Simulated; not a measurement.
# CsHgCl3, PBE: a self-consistent calculation at fixed positions

Program: an electronic-structure code (development build), plane waves with its own PAW datasets. The cell is strained, with displaced atoms. It was generated, and needn't be a real material.

## Input

Lengths are in Å, energies in eV and positions fractional. Keys for the starting density, mixing and convergence are left out.

```yaml
crystal:
  lattice:
    - [5.273249, 0.194126, 0.146116]
    - [0.194126, 5.448802, -0.069821]
    - [0.146116, -0.069821, 5.417625]
  atoms:
    - { symbol: Cs, position: [0.97858, 0.998329, 0.018252] }
    - { symbol: Hg, position: [0.499617, 0.532465, 0.498122] }
    - { symbol: Cl, position: [0.988931, 0.495511, 0.517494] }
    - { symbol: Cl, position: [0.540288, 0.020181, 0.503086] }
    - { symbol: Cl, position: [0.480997, 0.510516, 0.970618] }
kpoints:
  mp_grid: { grid: [4, 4, 4], shift: [0.5, 0.5, 0.0] }
magnetization:
  spin_polarized: false
scf:
  occupations: { method: methfessel_paxton, width: 0.019 }
  lower_state_search: "off"
hamiltonian:
  pseudopotentials: { kind: paw }
  xc: pbe
basis:
  ecutwfc: 420
```

## Result

- Free energy: -22728.4261 eV per cell, -4545.6852 eV per atom (its zero depends on the PAW datasets)
- Energy extrapolated to zero smearing: -22728.4261 eV per cell
- Valence electrons: 50
- k-points at the start of the run: 32
- Spin: not polarised

Electrons near each atom are the smooth valence density's integral over a sphere (radii in Å: Cs 1.40, Hg 1.40, Cl 1.28). The spheres may overlap, only waves up to 11 Å⁻¹ are summed, and the values aren't ionic charges.

| Atom | Electrons |
|---|---|
| Cs 1 | 6.68 |
| Hg 2 | 18.40 |
| Cl 3 | 6.19 |
| Cl 4 | 6.17 |
| Cl 5 | 6.19 |

Long-wave Fourier components of the smooth valence density, as its integral over the cell times exp(-iG·r), in electrons:

| h k l | d, Å | Re | Im |
|---|---|---|---|
| 0 1 0 | 5.436 | -16.2 | 2.98 |
| 0 0 1 | 5.410 | -16.6 | 0.90 |
| 1 0 0 | 5.257 | -16.2 | 1.91 |
| 1 1 0 | 3.926 | 14.6 | -0.76 |
| 0 1 -1 | 3.891 | 14.3 | -0.28 |
| 1 0 1 | 3.880 | 14.6 | -2.19 |
| 0 1 1 | 3.781 | 14.0 | -3.48 |
| 1 0 -1 | 3.669 | 13.8 | -0.65 |
| 1 -1 0 | 3.648 | 13.6 | 4.65 |
| 1 1 1 | 3.210 | 1.69 | 1.95 |
| 1 1 -1 | 3.146 | 1.45 | 2.53 |
| 1 -1 1 | 3.109 | 1.49 | -2.19 |
| 1 -1 -1 | 2.946 | 0.92 | -1.56 |
| 0 2 0 | 2.718 | 21.7 | -5.50 |

This state isn't known to be the ground state.
